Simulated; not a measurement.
# HfSi3, r2SCAN: a self-consistent calculation at fixed positions

Program: an electronic-structure code (development build), plane waves with its own PAW datasets. The cell is a known structure type with other elements put in, then strained and with its atoms displaced. It was generated, and needn't be a real material.

## Input

Lengths are in Å, energies in eV and positions fractional. Keys for the starting density, mixing and convergence are left out.

```yaml
crystal:
  lattice:
    - [-0.033977, 3.758179, -0.019531]
    - [3.725567, -0.033977, 0.07415]
    - [1.759513, 1.884828, -4.419361]
  atoms:
    - { symbol: Hf, position: [0.02329, 0.002164, 0.999916] }
    - { symbol: Si, position: [0.451376, 0.501939, 0.00628] }
    - { symbol: Si, position: [0.782296, 0.269645, 0.51636] }
    - { symbol: Si, position: [0.227195, 0.757364, 0.520781] }
kpoints:
  mp_grid: { grid: [5, 5, 4], shift: [0.5, 0.5, 0.5] }
magnetization:
  spin_polarized: false
scf:
  occupations: { method: fermi_dirac, width: 0.1391 }
  lower_state_search: "off"
hamiltonian:
  pseudopotentials: { kind: paw }
  xc: r2scan
basis:
  ecutwfc: 500
```

## Result

- Free energy: -17650.0314 eV per cell, -4412.5079 eV per atom (its zero depends on the PAW datasets)
- Energy extrapolated to zero smearing: -17649.9764 eV per cell
- Valence electrons: 38
- k-points at the start of the run: 50
- Spin: not polarised

Electrons near each atom are the smooth valence density's integral over a sphere (radii in Å: Hf 1.40, Si 1.40). The spheres may overlap, only waves up to 11 Å⁻¹ are summed, and the values aren't ionic charges.

| Atom | Electrons |
|---|---|
| Hf 1 | 24.29 |
| Si 2 | 3.64 |
| Si 3 | 3.46 |
| Si 4 | 3.45 |

Long-wave Fourier components of the smooth valence density, as its integral over the cell times exp(-iG·r), in electrons:

| h k l | d, Å | Re | Im |
|---|---|---|---|
| 0 0 1 | 4.444 | 19.1 | 0.46 |
| 0 1 0 | 3.483 | 17.4 | -0.23 |
| 1 0 1 | 3.473 | 16.9 | -3.15 |
| 1 0 0 | 3.449 | 17.8 | -3.30 |
| 0 1 1 | 3.387 | 17.4 | -0.16 |
| 1 -1 0 | 2.669 | 15.1 | -1.99 |
| 1 1 1 | 2.621 | 14.9 | -2.03 |
| 0 1 -1 | 2.364 | 14.1 | -0.23 |
| 1 0 2 | 2.338 | 13.8 | -2.23 |
| 1 -1 1 | 2.324 | 15.0 | -1.81 |
| 1 0 -1 | 2.316 | 13.5 | -2.27 |
| 1 1 0 | 2.279 | 14.5 | -2.18 |
| 0 1 2 | 2.275 | 13.5 | -0.15 |
| 1 -1 -1 | 2.253 | 14.3 | -1.64 |

This state isn't known to be the ground state.
